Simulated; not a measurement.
# ReCu, PBE with spin-orbit coupling: a self-consistent calculation at fixed positions

Program: an electronic-structure code (development build), plane waves with its own PAW datasets. The cell is a known structure type with other elements put in, at an estimated volume. It was generated, and needn't be a real material.

## Input

Lengths are in Å, energies in eV and positions fractional. Keys for the starting density, mixing and convergence are left out.

```yaml
crystal:
  lattice:
    - [3.030787, 0.0, 0.0]
    - [0.0, 3.030787, 0.0]
    - [0.0, 0.0, 3.030787]
  atoms:
    - { symbol: Re, position: [0.0, 0.0, 0.0], spin: 2, spin_axis: [0.0, 0.0, 1.0] }
    - { symbol: Cu, position: [0.5, 0.5, 0.5], spin: 1, spin_axis: [0.0, 0.0, 1.0] }
kpoints:
  mp_grid: { grid: [6, 6, 6], shift: [0.0, 0.0, 0.0] }
magnetization:
  noncollinear: true
  spin_orbit: true
scf:
  occupations: { method: fermi_dirac }
hamiltonian:
  pseudopotentials: { kind: paw_fr }
  xc: pbe
basis:
  ecutwfc: 420
```

## Result

- Free energy: -17519.3552 eV per cell, -8759.6776 eV per atom (its zero depends on the PAW datasets)
- Energy extrapolated to zero smearing: -17519.3322 eV per cell
- Valence electrons: 34
- k-points at the start of the run: 40
- Spin: spinor wavefunctions, with every site's spin moment under 0.01 μB

Electrons near each atom are the smooth valence density's integral over a sphere (radii in Å: Re 1.40, Cu 1.40). The spheres may overlap, only waves up to 11 Å⁻¹ are summed, and the values aren't ionic charges.

| Atom | Electrons |
|---|---|
| Re 1 | 13.62 |
| Cu 2 | 19.03 |

Long-wave Fourier components of the smooth valence density, as its integral over the cell times exp(-iG·r), in electrons:

| h k l | d, Å | Re | Im |
|---|---|---|---|
| 0 0 1 | 3.031 | -6.34 | 0.00 |
| 0 1 0 | 3.031 | -6.34 | 0.00 |
| 1 0 0 | 3.031 | -6.34 | 0.00 |
| 0 1 1 | 2.143 | 17.0 | 0.00 |
| 0 1 -1 | 2.143 | 17.0 | 0.00 |
| 1 0 1 | 2.143 | 17.0 | 0.00 |
| 1 0 -1 | 2.143 | 17.0 | 0.00 |
| 1 1 0 | 2.143 | 17.0 | 0.00 |
| 1 -1 0 | 2.143 | 17.0 | 0.00 |
| 1 1 1 | 1.750 | -6.63 | 0.00 |
| 1 1 -1 | 1.750 | -6.63 | 0.00 |
| 1 -1 1 | 1.750 | -6.63 | 0.00 |
| 1 -1 -1 | 1.750 | -6.63 | 0.00 |
| 0 0 2 | 1.515 | 11.1 | 0.00 |

This state isn't known to be the ground state.
